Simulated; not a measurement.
# Li8S4Br4, r2SCAN: a self-consistent calculation at fixed positions

Program: an electronic-structure code (development build), plane waves with its own PAW datasets. The cell is a known structure type with other elements put in, at an estimated volume. It was generated, and needn't be a real material.

## Input

Lengths are in Å, energies in eV and positions fractional. Keys for the starting density, mixing and convergence are left out.

```yaml
crystal:
  lattice:
    - [6.380853, 0.0, 0.0]
    - [7.4e-05, 6.380853, 0.0]
    - [3.7e-05, 3.7e-05, 8.394151]
  atoms:
    - { symbol: Li, position: [0.7501, 0.2501, 0.66262] }
    - { symbol: Li, position: [0.2499, 0.7499, 0.66262] }
    - { symbol: Li, position: [0.2501, 0.2499, 0.66261] }
    - { symbol: Li, position: [0.7499, 0.7501, 0.66261] }
    - { symbol: Li, position: [0.2501, 0.7501, 0.16262] }
    - { symbol: Li, position: [0.7499, 0.2499, 0.16261] }
    - { symbol: Li, position: [0.7501, 0.7499, 0.16261] }
    - { symbol: Li, position: [0.2499, 0.2501, 0.16261] }
    - { symbol: S, position: [0.0, 0.0, 0.50689] }
    - { symbol: S, position: [0.5, 0.5, 0.50689] }
    - { symbol: S, position: [0.5, 0.5, 0.00689] }
    - { symbol: S, position: [0.0, 0.0, 0.00689] }
    - { symbol: Br, position: [0.0, 0.5, 0.258] }
    - { symbol: Br, position: [0.5, 0.0, 0.258] }
    - { symbol: Br, position: [0.5, 0.0, 0.758] }
    - { symbol: Br, position: [0.0, 0.5, 0.758] }
kpoints:
  mp_grid: { grid: [3, 3, 2], shift: [0.5, 0.5, 0.5] }
magnetization:
  spin_polarized: false
scf:
  occupations: { method: fermi_dirac }
  lower_state_search: "off"
hamiltonian:
  pseudopotentials: { kind: paw }
  xc: r2scan
basis:
  ecutwfc: 500
```

## Result

- Free energy: -16450.6992 eV per cell, -1028.1687 eV per atom (its zero depends on the PAW datasets)
- Energy extrapolated to zero smearing: -16450.3667 eV per cell
- Valence electrons: 76
- k-points at the start of the run: 6
- Spin: not polarised

Electrons near each atom are the smooth valence density's integral over a sphere (radii in Å: Li 1.40, S 1.32, Br 1.40). The spheres may overlap, only waves up to 11 Å⁻¹ are summed, and the values aren't ionic charges.

| Atom | Electrons |
|---|---|
| Li 1 | 2.80 |
| Li 2 | 2.80 |
| Li 3 | 2.80 |
| Li 4 | 2.80 |
| Li 5 | 2.80 |
| Li 6 | 2.80 |
| Li 7 | 2.80 |
| Li 8 | 2.80 |
| S 9 | 5.07 |
| S 10 | 5.07 |
| S 11 | 5.07 |
| S 12 | 5.07 |
| Br 13 | 6.17 |
| Br 14 | 6.17 |
| Br 15 | 6.17 |
| Br 16 | 6.17 |

Long-wave Fourier components of the smooth valence density, as its integral over the cell times exp(-iG·r), in electrons:

| h k l | d, Å | Re | Im |
|---|---|---|---|
| 1 1 0 | 4.512 | -2.29 | 0.00 |
| 1 -1 0 | 4.512 | -2.29 | 0.00 |
| 0 0 2 | 4.197 | -9.55 | -15.1 |
| 0 2 0 | 3.190 | 9.41 | 0.00 |
| 2 0 0 | 3.190 | 9.41 | 0.00 |
| 1 1 2 | 3.073 | 22.9 | -2.17 |
| 1 1 -2 | 3.073 | 22.9 | 2.17 |
| 1 -1 2 | 3.073 | 22.9 | -2.17 |
| 1 -1 -2 | 3.073 | 22.9 | 2.17 |
| 0 2 2 | 2.540 | 5.39 | 12.0 |
| 2 0 2 | 2.540 | 5.39 | 12.0 |
| 0 2 -2 | 2.540 | 5.39 | -12.0 |
| 2 0 -2 | 2.540 | 5.39 | -12.0 |

This state isn't known to be the ground state.
